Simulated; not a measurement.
# Si2Ni2Fe, r2SCAN: a self-consistent calculation at fixed positions

Program: an electronic-structure code (development build), plane waves with its own PAW datasets. The cell is a known structure type with other elements put in, then strained and with its atoms displaced. It was generated, and needn't be a real material.

## Input

Lengths are in Å, energies in eV and positions fractional. Keys for the starting density, mixing and convergence are left out.

```yaml
crystal:
  lattice:
    - [-0.032454, 3.752864, 0.01311]
    - [3.73833, -0.032454, -0.043502]
    - [1.905825, 1.844267, -4.69009]
  atoms:
    - { symbol: Si, position: [0.44063, 0.376655, 0.224555] }
    - { symbol: Si, position: [0.607335, 0.631249, 0.75744] }
    - { symbol: Ni, position: [0.751241, 0.287715, 0.514989] }
    - { symbol: Ni, position: [0.240081, 0.73847, 0.51857] }
    - { symbol: Fe, position: [0.96865, 0.987744, 0.993763] }
kpoints:
  mp_grid: { grid: [5, 5, 4], shift: [0.0, 0.5, 0.5] }
magnetization:
  spin_polarized: false
scf:
  occupations: { method: gaussian, width: 0.2901 }
  lower_state_search: "off"
hamiltonian:
  pseudopotentials: { kind: paw }
  xc: r2scan
basis:
  ecutwfc: 500
```

## Result

- Free energy: -17453.3818 eV per cell, -3490.6764 eV per atom (its zero depends on the PAW datasets)
- Energy extrapolated to zero smearing: -17453.3017 eV per cell
- Valence electrons: 60
- k-points at the start of the run: 50
- Spin: not polarised

Electrons near each atom are the smooth valence density's integral over a sphere (radii in Å: Si 1.40, Ni 1.38, Fe 1.40). The spheres may overlap, only waves up to 11 Å⁻¹ are summed, and the values aren't ionic charges.

| Atom | Electrons |
|---|---|
| Si 1 | 3.83 |
| Si 2 | 4.22 |
| Ni 3 | 18.24 |
| Ni 4 | 18.21 |
| Fe 5 | 15.27 |

Long-wave Fourier components of the smooth valence density, as its integral over the cell times exp(-iG·r), in electrons:

| h k l | d, Å | Re | Im |
|---|---|---|---|
| 0 0 1 | 4.674 | -17.4 | 3.94 |
| 0 1 1 | 3.498 | 14.0 | 0.58 |
| 1 0 0 | 3.490 | 10.5 | 2.91 |
| 1 0 1 | 3.474 | 9.53 | 3.15 |
| 0 1 0 | 3.443 | 5.67 | 1.39 |
| 1 -1 0 | 2.671 | -13.4 | -1.72 |
| 1 1 1 | 2.625 | -13.4 | 7.15 |
| 0 1 2 | 2.421 | 7.21 | 2.53 |
| 1 0 -1 | 2.405 | 8.98 | 1.37 |
| 1 0 2 | 2.389 | 10.3 | 2.63 |
| 0 1 -1 | 2.367 | 14.1 | 0.45 |
| 1 -1 -1 | 2.340 | 32.8 | 5.77 |
| 0 0 2 | 2.337 | 32.0 | -4.29 |
| 1 1 2 | 2.300 | 31.0 | -2.73 |

This state isn't known to be the ground state.
